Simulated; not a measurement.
# K4Ge2S8, PBE: a self-consistent calculation at fixed positions

Program: an electronic-structure code (development build), plane waves with its own PAW datasets. The cell is a known structure type with other elements put in, then strained and with its atoms displaced. It was generated, and needn't be a real material.

## Input

Lengths are in Å, energies in eV and positions fractional. Keys for the starting density, mixing and convergence are left out.

```yaml
crystal:
  lattice:
    - [-0.090367, 6.891648, 0.009201]
    - [7.051166, -3.536148, -0.074522]
    - [-1.959913, 3.461168, -7.855884]
  atoms:
    - { symbol: K, position: [0.1861, 0.024696, 0.694242] }
    - { symbol: K, position: [0.834769, 0.982129, 0.294479] }
    - { symbol: K, position: [0.423125, 0.686067, 0.842885] }
    - { symbol: K, position: [0.613584, 0.295583, 0.133651] }
    - { symbol: Ge, position: [0.158197, 0.664825, 0.336113] }
    - { symbol: Ge, position: [0.797326, 0.338986, 0.683155] }
    - { symbol: S, position: [0.320928, 0.882158, 0.244588] }
    - { symbol: S, position: [0.640747, 0.081752, 0.717213] }
    - { symbol: S, position: [0.137318, 0.365459, 0.107582] }
    - { symbol: S, position: [0.841811, 0.65228, 0.916533] }
    - { symbol: S, position: [0.324646, 0.607472, 0.455269] }
    - { symbol: S, position: [0.210629, 0.371351, 0.516047] }
    - { symbol: S, position: [0.681692, 0.35439, 0.497569] }
    - { symbol: S, position: [0.871058, 0.631891, 0.452873] }
kpoints:
  mp_grid: { grid: [3, 3, 3], shift: [0.5, 0.0, 0.0] }
magnetization:
  spin_polarized: false
scf:
  occupations: { method: fermi_dirac }
  lower_state_search: "off"
hamiltonian:
  pseudopotentials: { kind: paw }
  xc: pbe
basis:
  ecutwfc: 420
```

## Result

- Free energy: -21960.4758 eV per cell, -1568.6054 eV per atom (its zero depends on the PAW datasets)
- Energy extrapolated to zero smearing: -21960.4698 eV per cell
- Valence electrons: 112
- k-points at the start of the run: 14
- Spin: not polarised

Electrons near each atom are the smooth valence density's integral over a sphere (radii in Å: K 1.40, Ge 1.40, S 1.32). The spheres may overlap, only waves up to 11 Å⁻¹ are summed, and the values aren't ionic charges.

| Atom | Electrons |
|---|---|
| K 1 | 7.83 |
| K 2 | 7.81 |
| K 3 | 7.81 |
| K 4 | 7.81 |
| Ge 5 | 14.78 |
| Ge 6 | 13.60 |
| S 7 | 5.79 |
| S 8 | 5.71 |
| S 9 | 5.23 |
| S 10 | 5.14 |
| S 11 | 5.94 |
| S 12 | 5.69 |
| S 13 | 5.56 |
| S 14 | 6.12 |

Long-wave Fourier components of the smooth valence density, as its integral over the cell times exp(-iG·r), in electrons:

| h k l | d, Å | Re | Im |
|---|---|---|---|
| 0 0 1 | 7.879 | -19.8 | -2.18 |
| 0 1 0 | 6.822 | -15.6 | 0.04 |
| 1 -1 1 | 5.993 | 13.9 | 3.20 |
| 1 0 0 | 5.886 | 6.00 | 0.91 |
| 0 1 -1 | 5.857 | -7.55 | -1.13 |
| 1 -1 0 | 5.591 | -26.2 | -3.22 |
| 1 0 1 | 5.491 | -21.6 | -3.23 |
| 0 1 1 | 4.660 | 16.8 | 1.02 |
| 1 -1 2 | 4.229 | 4.12 | 1.15 |
| 1 0 -1 | 4.197 | 3.24 | 8.45 |
| 0 0 2 | 3.940 | -16.5 | 1.52 |
| 1 -2 1 | 3.907 | 18.6 | -1.23 |
| 1 -1 -1 | 3.825 | 4.69 | -0.26 |
| 1 1 0 | 3.815 | 18.6 | 3.20 |

This state isn't known to be the ground state.
